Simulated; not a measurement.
# Sc2Si2Au2, PBE: a self-consistent calculation at fixed positions

Program: an electronic-structure code (development build), plane waves with its own PAW datasets. The cell is a known structure type with other elements put in, at an estimated volume. It was generated, and needn't be a real material.

## Input

Lengths are in Å, energies in eV and positions fractional. Keys for the starting density, mixing and convergence are left out.

```yaml
crystal:
  lattice:
    - [2.135047, 3.698009, 0.0]
    - [-2.135047, 3.698009, 0.0]
    - [0.0, 0.0, 6.785249]
  atoms:
    - { symbol: Sc, position: [0.0, 0.0, 0.0012] }
    - { symbol: Sc, position: [0.0, 0.0, 0.5012] }
    - { symbol: Si, position: [0.3333, 0.3334, 0.298] }
    - { symbol: Si, position: [0.6666, 0.6667, 0.798] }
    - { symbol: Au, position: [0.3333, 0.3334, 0.7] }
    - { symbol: Au, position: [0.6666, 0.6667, 0.2] }
kpoints:
  mp_grid: { grid: [5, 5, 3], shift: [0.0, 0.0, 0.5] }
magnetization:
  spin_polarized: false
scf:
  occupations: { method: fermi_dirac }
  lower_state_search: "off"
hamiltonian:
  pseudopotentials: { kind: paw }
  xc: pbe
basis:
  ecutwfc: 420
```

## Result

- Free energy: -31846.4560 eV per cell, -5307.7427 eV per atom (its zero depends on the PAW datasets)
- Energy extrapolated to zero smearing: -31846.4353 eV per cell
- Valence electrons: 68
- k-points at the start of the run: 24
- Spin: not polarised

Electrons near each atom are the smooth valence density's integral over a sphere (radii in Å: Sc 1.40, Si 1.40, Au 1.40). The spheres may overlap, only waves up to 11 Å⁻¹ are summed, and the values aren't ionic charges.

| Atom | Electrons |
|---|---|
| Sc 1 | 9.58 |
| Sc 2 | 9.58 |
| Si 3 | 3.48 |
| Si 4 | 3.48 |
| Au 5 | 18.10 |
| Au 6 | 18.10 |

Long-wave Fourier components of the smooth valence density, as the integral over the cell of the density times exp(-iG·r), in electrons:

| h k l | d, Å | Re | Im |
|---|---|---|---|
| 0 1 0 | 3.698 | -0.64 | 0.00 |
| 1 0 0 | 3.698 | -0.64 | 0.00 |
| 1 1 0 | 3.698 | -0.63 | 0.00 |
| 0 0 2 | 3.393 | -9.34 | -13.7 |
| 0 1 1 | 3.247 | 18.4 | 7.39 |
| 0 1 -1 | 3.247 | -18.4 | 7.40 |
| 1 0 1 | 3.247 | 18.4 | 7.40 |
| 1 0 -1 | 3.247 | -18.4 | 7.39 |
| 1 1 1 | 3.247 | -18.4 | -7.40 |
| 1 1 -1 | 3.247 | 18.4 | -7.40 |
| 0 1 2 | 2.500 | 18.8 | 5.17 |
| 0 1 -2 | 2.500 | 18.8 | -5.17 |
| 1 0 2 | 2.500 | 18.8 | 5.17 |
| 1 0 -2 | 2.500 | 18.8 | -5.17 |

This state isn't known to be the ground state.
